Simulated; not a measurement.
# PbCu6F8, r2SCAN: a self-consistent calculation at fixed positions

Program: an electronic-structure code (development build), plane waves with its own PAW datasets. The cell is a known structure type with other elements put in, at an estimated volume. It was generated, and needn't be a real material.

## Input

Lengths are in Å, energies in eV and positions fractional. Keys for the starting density, mixing and convergence are left out.

```yaml
crystal:
  lattice:
    - [0.0, 4.922589, 4.922589]
    - [4.922589, 0.0, 4.922589]
    - [4.922589, 4.922589, 0.0]
  atoms:
    - { symbol: Pb, position: [0.0, 0.0, 0.0] }
    - { symbol: Cu, position: [0.5, 0.0, 0.0] }
    - { symbol: Cu, position: [0.5, 0.0, 0.5] }
    - { symbol: Cu, position: [0.0, 0.5, 0.5] }
    - { symbol: Cu, position: [0.0, 0.5, 0.0] }
    - { symbol: Cu, position: [0.5, 0.5, 0.0] }
    - { symbol: Cu, position: [0.0, 0.0, 0.5] }
    - { symbol: F, position: [0.145, 0.145, 0.145] }
    - { symbol: F, position: [0.435, 0.855, 0.855] }
    - { symbol: F, position: [0.145, 0.145, 0.565] }
    - { symbol: F, position: [0.855, 0.435, 0.855] }
    - { symbol: F, position: [0.565, 0.145, 0.145] }
    - { symbol: F, position: [0.855, 0.855, 0.855] }
    - { symbol: F, position: [0.145, 0.565, 0.145] }
    - { symbol: F, position: [0.855, 0.855, 0.435] }
kpoints:
  mp_grid: { grid: [3, 3, 3], shift: [0.0, 0.0, 0.0] }
magnetization:
  spin_polarized: false
scf:
  occupations: { method: fermi_dirac }
  lower_state_search: "off"
hamiltonian:
  pseudopotentials: { kind: paw }
  xc: r2scan
basis:
  ecutwfc: 500
```

## Result

- Free energy: -58181.4543 eV per cell, -3878.7636 eV per atom (its zero depends on the PAW datasets)
- Energy extrapolated to zero smearing: -58181.4139 eV per cell
- Valence electrons: 184
- k-points at the start of the run: 4
- Spin: not polarised

Electrons near each atom are the smooth valence density's integral over a sphere (radii in Å: Pb 1.40, Cu 1.40, F 0.96). The spheres may overlap, only waves up to 11 Å⁻¹ are summed, and the values aren't ionic charges.

| Atom | Electrons |
|---|---|
| Pb 1 | 11.72 |
| Cu 2 | 18.45 |
| Cu 3 | 18.45 |
| Cu 4 | 18.45 |
| Cu 5 | 18.45 |
| Cu 6 | 18.45 |
| Cu 7 | 18.45 |
| F 8 | 6.76 |
| F 9 | 6.76 |
| F 10 | 6.76 |
| F 11 | 6.76 |
| F 12 | 6.76 |
| F 13 | 6.76 |
| F 14 | 6.76 |
| F 15 | 6.76 |

Long-wave Fourier components of the smooth valence density, as its integral over the cell times exp(-iG·r), in electrons:

| h k l | d, Å | Re | Im |
|---|---|---|---|
| 0 0 1 | 5.684 | 23.4 | 0.00 |
| 0 1 0 | 5.684 | 23.4 | 0.00 |
| 1 0 0 | 5.684 | 23.4 | 0.00 |
| 1 1 1 | 5.684 | 23.4 | 0.00 |
| 0 1 1 | 4.923 | -36.2 | 0.00 |
| 1 0 1 | 4.923 | -36.2 | 0.00 |
| 1 1 0 | 4.923 | -36.2 | 0.00 |
| 0 1 -1 | 3.481 | -19.5 | 0.00 |
| 1 0 -1 | 3.481 | -19.5 | 0.00 |
| 1 1 2 | 3.481 | -19.5 | 0.00 |
| 1 2 1 | 3.481 | -19.5 | 0.00 |
| 1 -1 0 | 3.481 | -19.5 | 0.00 |
| 2 1 1 | 3.481 | -19.5 | 0.00 |
| 1 1 -1 | 2.968 | -7.60 | 0.00 |

This state isn't known to be the ground state.
